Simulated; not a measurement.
# NaLi5Sn4, r2SCAN: a self-consistent calculation at fixed positions

Program: an electronic-structure code (development build), plane waves with its own PAW datasets. The cell is disordered. It was generated, and needn't be a real material.

## Input

Lengths are in Å, energies in eV and positions fractional. Keys for the starting density, mixing and convergence are left out.

```yaml
crystal:
  lattice:
    - [7.000452, -0.886086, -0.55585]
    - [-1.702583, 5.878267, 0.021878]
    - [-0.339913, 0.171543, 5.486739]
  atoms:
    - { symbol: Na, position: [0.191026, 0.998764, 0.681218] }
    - { symbol: Li, position: [0.392255, 0.934374, 0.249715] }
    - { symbol: Li, position: [0.799127, 0.682192, 0.887871] }
    - { symbol: Sn, position: [0.665143, 0.39025, 0.387184] }
    - { symbol: Sn, position: [0.6437, 0.180838, 0.901773] }
    - { symbol: Li, position: [0.774262, 0.003092, 0.526994] }
    - { symbol: Sn, position: [0.425651, 0.594208, 0.586581] }
    - { symbol: Li, position: [0.045569, 0.534943, 0.222309] }
    - { symbol: Sn, position: [0.026546, 0.449932, 0.726428] }
    - { symbol: Li, position: [0.112382, 0.138205, 0.152908] }
kpoints:
  mp_grid: { grid: [3, 3, 4], shift: [0.0, 0.5, 0.0] }
magnetization:
  spin_polarized: false
scf:
  occupations: { method: fermi_dirac }
  lower_state_search: "off"
hamiltonian:
  pseudopotentials: { kind: paw }
  xc: r2scan
basis:
  ecutwfc: 500
```

## Result

- Free energy: -26668.8652 eV per cell, -2666.8865 eV per atom (its zero depends on the PAW datasets)
- Energy extrapolated to zero smearing: -26668.8014 eV per cell
- Valence electrons: 80
- k-points at the start of the run: 19
- Spin: not polarised

Electrons near each atom are the smooth valence density's integral over a sphere (radii in Å: Na 1.40, Li 1.40, Sn 1.40). The spheres may overlap, only waves up to 11 Å⁻¹ are summed, and the values aren't ionic charges.

| Atom | Electrons |
|---|---|
| Na 1 | 8.33 |
| Li 2 | 2.71 |
| Li 3 | 2.68 |
| Sn 4 | 12.34 |
| Sn 5 | 12.29 |
| Li 6 | 2.72 |
| Sn 7 | 12.29 |
| Li 8 | 2.74 |
| Sn 9 | 12.40 |
| Li 10 | 2.46 |

Long-wave Fourier components of the smooth valence density, as its integral over the cell times exp(-iG·r), in electrons:

| h k l | d, Å | Re | Im |
|---|---|---|---|
| 1 0 0 | 6.441 | -6.14 | 5.91 |
| 0 1 0 | 5.620 | -14.2 | -13.2 |
| 0 0 1 | 5.443 | -13.0 | 19.0 |
| 1 -1 0 | 5.419 | -15.2 | -5.35 |
| 1 0 -1 | 4.464 | -1.09 | -0.73 |
| 1 -1 -1 | 4.063 | -1.32 | 2.35 |
| 0 1 -1 | 3.923 | 12.3 | -5.39 |
| 1 0 1 | 3.907 | 11.8 | 11.4 |
| 0 1 1 | 3.897 | 12.2 | -6.88 |
| 1 -1 1 | 3.651 | -15.5 | -7.11 |
| 1 1 0 | 3.593 | 11.3 | -4.99 |
| 2 -1 0 | 3.437 | 3.44 | -7.81 |
| 2 0 0 | 3.221 | 1.20 | -15.8 |
| 1 1 -1 | 3.114 | -10.7 | 12.5 |

This state isn't known to be the ground state.
